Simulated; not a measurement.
# Se4YbNd3, r2SCAN: a self-consistent calculation at fixed positions

Program: an electronic-structure code (development build), plane waves with its own PAW datasets. The cell is a stack of two films. It was generated, and needn't be a real material.

## Input

Lengths are in Å, energies in eV and positions fractional. Keys for the starting density, mixing and convergence are left out.

```yaml
crystal:
  lattice:
    - [4.082683, -0.032405, -0.116904]
    - [2.013278, 3.479239, -0.076476]
    - [-0.403517, -0.071838, 14.93384]
  atoms:
    - { symbol: Se, position: [0.402662, 0.827263, 0.051414] }
    - { symbol: Yb, position: [0.038153, 0.557025, 0.162424], spin: 1.0 }
    - { symbol: Nd, position: [0.399614, 0.834017, 0.427035], spin: 3.0 }
    - { symbol: Nd, position: [0.775282, 0.219704, 0.692131], spin: 3.0 }
    - { symbol: Nd, position: [0.175802, 0.555118, 0.925874], spin: 3.0 }
    - { symbol: Se, position: [0.711668, 0.211287, 0.321592] }
    - { symbol: Se, position: [0.097834, 0.526639, 0.559729] }
    - { symbol: Se, position: [0.305449, 0.980007, 0.807759] }
kpoints:
  mp_grid: { grid: [5, 5, 2], shift: [0.5, 0.5, 0.5] }
magnetization:
  spin_polarized: true
scf:
  occupations: { method: fermi_dirac }
hamiltonian:
  pseudopotentials: { kind: paw }
  xc: r2scan
basis:
  ecutwfc: 500
```

## Result

- Free energy: -57768.9716 eV per cell, -7221.1214 eV per atom (its zero depends on the PAW datasets)
- Energy extrapolated to zero smearing: -57768.8598 eV per cell
- Valence electrons: 130
- k-points at the start of the run: 25
- Spin: collinear
- Total spin moment of the cell: about 11.7 μB

Electrons near each atom are the smooth valence density's integral over a sphere (radii in Å: Se 1.40, Yb 1.40, Nd 1.40). The spheres may overlap, only waves up to 11 Å⁻¹ are summed, and the values aren't ionic charges. The spin moments are the program's own, from other spheres that don't overlap.

| Atom | Electrons | Spin moment, μB |
|---|---|---|
| Se 1 | 15.35 | -0.01 |
| Yb 2 | 22.04 | 0.01 |
| Nd 3 | 11.65 | 3.42 |
| Nd 4 | 11.72 | 3.41 |
| Nd 5 | 11.82 | 3.45 |
| Se 6 | 15.23 | -0.03 |
| Se 7 | 15.17 | -0.05 |
| Se 8 | 15.43 | -0.04 |

Long-wave Fourier components of the smooth valence density, as its integral over the cell times exp(-iG·r), in electrons:

| h k l | d, Å | Re | Im |
|---|---|---|---|
| 0 0 1 | 14.915 | 6.47 | -6.03 |
| 0 0 2 | 7.458 | -2.09 | -6.05 |
| 0 0 3 | 4.972 | -8.29 | -8.56 |
| 0 0 4 | 3.729 | -11.6 | -9.66 |
| 1 0 0 | 3.547 | 8.89 | -21.9 |
| 1 1 0 | 3.497 | -6.03 | 0.72 |
| 0 1 0 | 3.495 | -10.2 | 10.5 |
| 1 0 -1 | 3.485 | -12.8 | -12.6 |
| 1 1 -1 | 3.446 | -18.6 | -10.1 |
| 1 0 1 | 3.418 | 10.4 | -19.8 |
| 0 1 -1 | 3.411 | -5.09 | 3.05 |
| 0 1 1 | 3.395 | 4.92 | 28.8 |
| 1 1 1 | 3.365 | 2.36 | -3.28 |
| 1 0 -2 | 3.259 | -5.81 | 4.15 |

This state isn't known to be the ground state. An open f shell has many self-consistent states, and a run often ends in a higher one.
